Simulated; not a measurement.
# Ni4Ho2, PBE: a self-consistent calculation at fixed positions

Program: an electronic-structure code (development build), plane waves with its own PAW datasets. The cell is a known structure type with other elements put in, then strained and with its atoms displaced. It was generated, and needn't be a real material.

## Input

Lengths are in Å, energies in eV and positions fractional. Keys for the starting density, mixing and convergence are left out.

```yaml
crystal:
  lattice:
    - [-0.00607, 3.467423, 3.458512]
    - [3.477832, -0.005, 3.457442]
    - [3.470193, 3.458714, 0.00264]
  atoms:
    - { symbol: Ni, position: [0.631151, 0.621473, 0.623472] }
    - { symbol: Ni, position: [0.120236, 0.631959, 0.632567] }
    - { symbol: Ni, position: [0.617697, 0.627256, 0.134707] }
    - { symbol: Ni, position: [0.62951, 0.124763, 0.626747] }
    - { symbol: Ho, position: [0.999633, 0.99193, 0.00691] }
    - { symbol: Ho, position: [0.261979, 0.252808, 0.239413] }
kpoints:
  mp_grid: { grid: [5, 5, 5], shift: [0.0, 0.0, 0.0] }
magnetization:
  spin_polarized: false
scf:
  occupations: { method: fermi_dirac }
  lower_state_search: "off"
hamiltonian:
  pseudopotentials: { kind: paw }
  xc: pbe
basis:
  ecutwfc: 420
```

## Result

- Free energy: -45994.9116 eV per cell, -7665.8186 eV per atom (its zero depends on the PAW datasets)
- Energy extrapolated to zero smearing: -45994.2113 eV per cell
- Valence electrons: 114
- k-points at the start of the run: 63
- Spin: not polarised

Electrons near each atom are the smooth valence density's integral over a sphere (radii in Å: Ni 1.38, Ho 1.40). The spheres may overlap, only waves up to 11 Å⁻¹ are summed, and the values aren't ionic charges.

| Atom | Electrons |
|---|---|
| Ni 1 | 18.02 |
| Ni 2 | 18.02 |
| Ni 3 | 18.03 |
| Ni 4 | 18.02 |
| Ho 5 | 19.18 |
| Ho 6 | 19.19 |

Long-wave Fourier components of the smooth valence density, as its integral over the cell times exp(-iG·r), in electrons:

| h k l | d, Å | Re | Im |
|---|---|---|---|
| 1 0 0 | 4.009 | -6.19 | 6.16 |
| 0 1 0 | 4.007 | -5.43 | 6.76 |
| 1 1 1 | 3.999 | -6.41 | -4.05 |
| 0 0 1 | 3.995 | -4.63 | 4.77 |
| 0 1 1 | 3.477 | 0.39 | -0.60 |
| 1 0 1 | 3.466 | -0.53 | -0.47 |
| 1 1 0 | 3.457 | 0.86 | 2.18 |
| 1 -1 0 | 2.459 | 23.1 | -1.77 |
| 1 2 1 | 2.452 | 23.0 | -1.36 |
| 1 0 -1 | 2.451 | 23.1 | -4.14 |
| 1 1 2 | 2.450 | 23.1 | -0.78 |
| 2 1 1 | 2.449 | 23.0 | -0.70 |
| 0 1 -1 | 2.446 | 23.0 | -0.41 |
| 0 2 1 | 2.097 | 24.9 | 25.8 |

This state isn't known to be the ground state.
